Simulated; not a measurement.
# Si2Se2Zr2, r2SCAN: a self-consistent calculation at fixed positions

Program: an electronic-structure code (development build), plane waves with its own PAW datasets. The cell is strained, with displaced atoms. It was generated, and needn't be a real material.

## Input

Lengths are in Å, energies in eV and positions fractional. Keys for the starting density, mixing and convergence are left out.

```yaml
crystal:
  lattice:
    - [3.728388, 0.015144, -0.057852]
    - [0.015144, 3.751665, -0.000163]
    - [-0.133456, -0.000377, 8.668215]
  atoms:
    - { symbol: Si, position: [0.97367, 0.031725, 0.041154] }
    - { symbol: Si, position: [0.474267, 0.505417, 0.011165] }
    - { symbol: Se, position: [0.519992, 0.977901, 0.62475] }
    - { symbol: Se, position: [0.982485, 0.489112, 0.36012] }
    - { symbol: Zr, position: [0.554001, 0.010637, 0.260097] }
    - { symbol: Zr, position: [0.067289, 0.485194, 0.753023] }
kpoints:
  mp_grid: { grid: [5, 5, 2], shift: [0.5, 0.5, 0.5] }
magnetization:
  spin_polarized: false
scf:
  occupations: { method: fermi_dirac }
  lower_state_search: "off"
hamiltonian:
  pseudopotentials: { kind: paw }
  xc: r2scan
basis:
  ecutwfc: 500
```

## Result

- Free energy: -20630.2264 eV per cell, -3438.3711 eV per atom (its zero depends on the PAW datasets)
- Energy extrapolated to zero smearing: -20630.1992 eV per cell
- Valence electrons: 64
- k-points at the start of the run: 25
- Spin: not polarised

Electrons near each atom are the smooth valence density's integral over a sphere (radii in Å: Si 1.40, Se 1.40, Zr 1.40). The spheres may overlap, only waves up to 11 Å⁻¹ are summed, and the values aren't ionic charges.

| Atom | Electrons |
|---|---|
| Si 1 | 3.44 |
| Si 2 | 3.38 |
| Se 3 | 15.13 |
| Se 4 | 15.24 |
| Zr 5 | 10.16 |
| Zr 6 | 9.82 |

Long-wave Fourier components of the smooth valence density, as the integral over the cell of the density times exp(-iG·r), in electrons:

| h k l | d, Å | Re | Im |
|---|---|---|---|
| 0 0 1 | 8.665 | -14.1 | -2.09 |
| 0 0 2 | 4.333 | -14.6 | -0.27 |
| 0 1 0 | 3.752 | -0.03 | -0.62 |
| 1 0 0 | 3.727 | -0.28 | 2.37 |
| 1 0 -1 | 3.463 | -3.89 | 3.00 |
| 0 1 1 | 3.443 | -3.07 | 2.71 |
| 0 1 -1 | 3.443 | 0.33 | -4.47 |
| 1 0 1 | 3.386 | 6.28 | -7.25 |
| 0 0 3 | 2.888 | 18.8 | 1.56 |
| 1 0 -2 | 2.870 | -2.05 | -20.0 |
| 0 1 2 | 2.836 | 3.98 | -19.8 |
| 0 1 -2 | 2.836 | -0.35 | 21.6 |
| 1 0 2 | 2.783 | -1.74 | 19.9 |
| 1 1 0 | 2.655 | -27.8 | 1.83 |

This state isn't known to be the ground state.
